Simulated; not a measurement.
# P2ZrH2Li6, r2SCAN: a self-consistent calculation at fixed positions

Program: an electronic-structure code (development build), plane waves with its own PAW datasets. The cell is a known structure type with other elements put in, then strained and with its atoms displaced. It was generated, and needn't be a real material.

## Input

Lengths are in Å, energies in eV and positions fractional. Keys for the starting density, mixing and convergence are left out.

```yaml
crystal:
  lattice:
    - [6.066656, 0.007866, 0.078655]
    - [-3.026516, 5.060508, -0.103522]
    - [0.080992, -0.076328, 6.220362]
  atoms:
    - { symbol: P, position: [0.348346, 0.667715, 0.2881] }
    - { symbol: P, position: [0.656879, 0.33609, 0.708915] }
    - { symbol: Zr, position: [0.018195, 0.007573, 0.98105] }
    - { symbol: H, position: [0.35617, 0.676673, 0.551791] }
    - { symbol: H, position: [0.645047, 0.323198, 0.451913] }
    - { symbol: Li, position: [0.182425, 0.823946, 0.221532] }
    - { symbol: Li, position: [0.18549, 0.377149, 0.2154] }
    - { symbol: Li, position: [0.627905, 0.794737, 0.199507] }
    - { symbol: Li, position: [0.861509, 0.19101, 0.781215] }
    - { symbol: Li, position: [0.816489, 0.657671, 0.787689] }
    - { symbol: Li, position: [0.348998, 0.18828, 0.77493] }
kpoints:
  mp_grid: { grid: [4, 4, 3], shift: [0.0, 0.5, 0.5] }
magnetization:
  spin_polarized: false
scf:
  occupations: { method: fermi_dirac, width: 0.1387 }
  lower_state_search: "off"
hamiltonian:
  pseudopotentials: { kind: paw }
  xc: r2scan
basis:
  ecutwfc: 500
```

## Result

- Free energy: -6951.4361 eV per cell, -631.9487 eV per atom (its zero depends on the PAW datasets)
- Energy extrapolated to zero smearing: -6951.2007 eV per cell
- Valence electrons: 42
- k-points at the start of the run: 24
- Spin: not polarised

Electrons near each atom are the smooth valence density's integral over a sphere (radii in Å: P 1.39, Zr 1.40, H 0.66, Li 1.40). The spheres may overlap, only waves up to 11 Å⁻¹ are summed, and the values aren't ionic charges.

| Atom | Electrons |
|---|---|
| P 1 | 5.95 |
| P 2 | 5.30 |
| Zr 3 | 10.41 |
| H 4 | 0.56 |
| H 5 | 0.60 |
| Li 6 | 3.58 |
| Li 7 | 4.08 |
| Li 8 | 3.96 |
| Li 9 | 3.48 |
| Li 10 | 4.01 |
| Li 11 | 4.03 |

Long-wave Fourier components of the smooth valence density, as its integral over the cell times exp(-iG·r), in electrons:

| h k l | d, Å | Re | Im |
|---|---|---|---|
| 0 0 1 | 6.217 | 9.43 | 1.26 |
| 1 0 0 | 5.210 | 5.09 | -1.53 |
| 1 -1 0 | 5.196 | 7.11 | -0.05 |
| 0 1 0 | 5.063 | 4.90 | -0.05 |
| 1 -1 1 | 4.058 | 18.6 | 1.74 |
| 1 0 1 | 4.012 | 0.96 | 1.02 |
| 0 1 -1 | 3.975 | -0.14 | -1.28 |
| 1 0 -1 | 3.975 | 18.1 | -2.46 |
| 1 -1 -1 | 3.920 | 0.76 | -1.84 |
| 0 1 1 | 3.879 | 18.0 | 1.38 |
| 0 0 2 | 3.109 | -7.00 | 1.01 |
| 2 -1 0 | 3.033 | 7.56 | -0.35 |
| 1 1 0 | 2.953 | 7.29 | -1.68 |
| 1 -2 0 | 2.946 | 7.32 | -0.76 |

This state isn't known to be the ground state.
